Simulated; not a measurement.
# GaCu, r2SCAN: a self-consistent calculation at fixed positions

Program: an electronic-structure code (development build), plane waves with its own PAW datasets. The system is an isolated atom, molecule or cluster in a periodic box.

## Input

Lengths are in Å, energies in eV and positions fractional. Keys for the starting density, mixing and convergence are left out.

```yaml
crystal:
  lattice:
    - [8.837345, 0.0, 0.0]
    - [0.0, 13.127538, 0.0]
    - [0.0, 0.0, 10.615458]
  atoms:
    - { symbol: Ga, position: [0.9813, 0.898178, 0.862497] }
    - { symbol: Cu, position: [0.032615, 0.05519, 0.008172] }
kpoints:
  mp_grid: { grid: [1, 1, 1], shift: [0.0, 0.0, 0.0] }
magnetization:
  spin_polarized: false
scf:
  occupations: { method: fermi_dirac }
  lower_state_search: "off"
hamiltonian:
  pseudopotentials: { kind: paw }
  xc: r2scan
basis:
  ecutwfc: 500
```

## Result

- Free energy: -10417.0060 eV per cell, -5208.5030 eV per atom (its zero depends on the PAW datasets)
- Energy extrapolated to zero smearing: -10417.0058 eV per cell
- Valence electrons: 32
- k-points at the start of the run: 1
- Spin: not polarised

Electrons near each atom are the smooth valence density's integral over a sphere (radii in Å: Ga 1.40, Cu 1.40). The spheres may overlap, only waves up to 11 Å⁻¹ are summed, and the values aren't ionic charges.

| Atom | Electrons |
|---|---|
| Ga 1 | 11.53 |
| Cu 2 | 18.11 |

Long-wave Fourier components of the smooth valence density, as its integral over the cell times exp(-iG·r), in electrons:

| h k l | d, Å | Re | Im |
|---|---|---|---|
| 0 1 0 | 13.127 | 27.8 | 1.10 |
| 0 0 1 | 10.616 | 26.7 | 8.48 |
| 1 0 0 | 8.837 | 30.2 | -2.30 |
| 0 1 1 | 8.254 | 17.8 | 4.89 |
| 0 1 -1 | 8.254 | 29.4 | -8.03 |
| 1 1 0 | 7.331 | 24.1 | -1.28 |
| 1 -1 0 | 7.331 | 28.3 | -3.44 |
| 1 0 1 | 6.792 | 23.9 | 5.29 |
| 1 0 -1 | 6.792 | 26.4 | -10.8 |
| 0 2 0 | 6.564 | 17.2 | -0.27 |
| 1 1 1 | 6.032 | 14.1 | 1.42 |
| 1 1 -1 | 6.032 | 27.0 | -9.69 |
| 1 -1 1 | 6.032 | 28.5 | 5.49 |
| 1 -1 -1 | 6.032 | 19.5 | -7.99 |

This state isn't known to be the ground state.
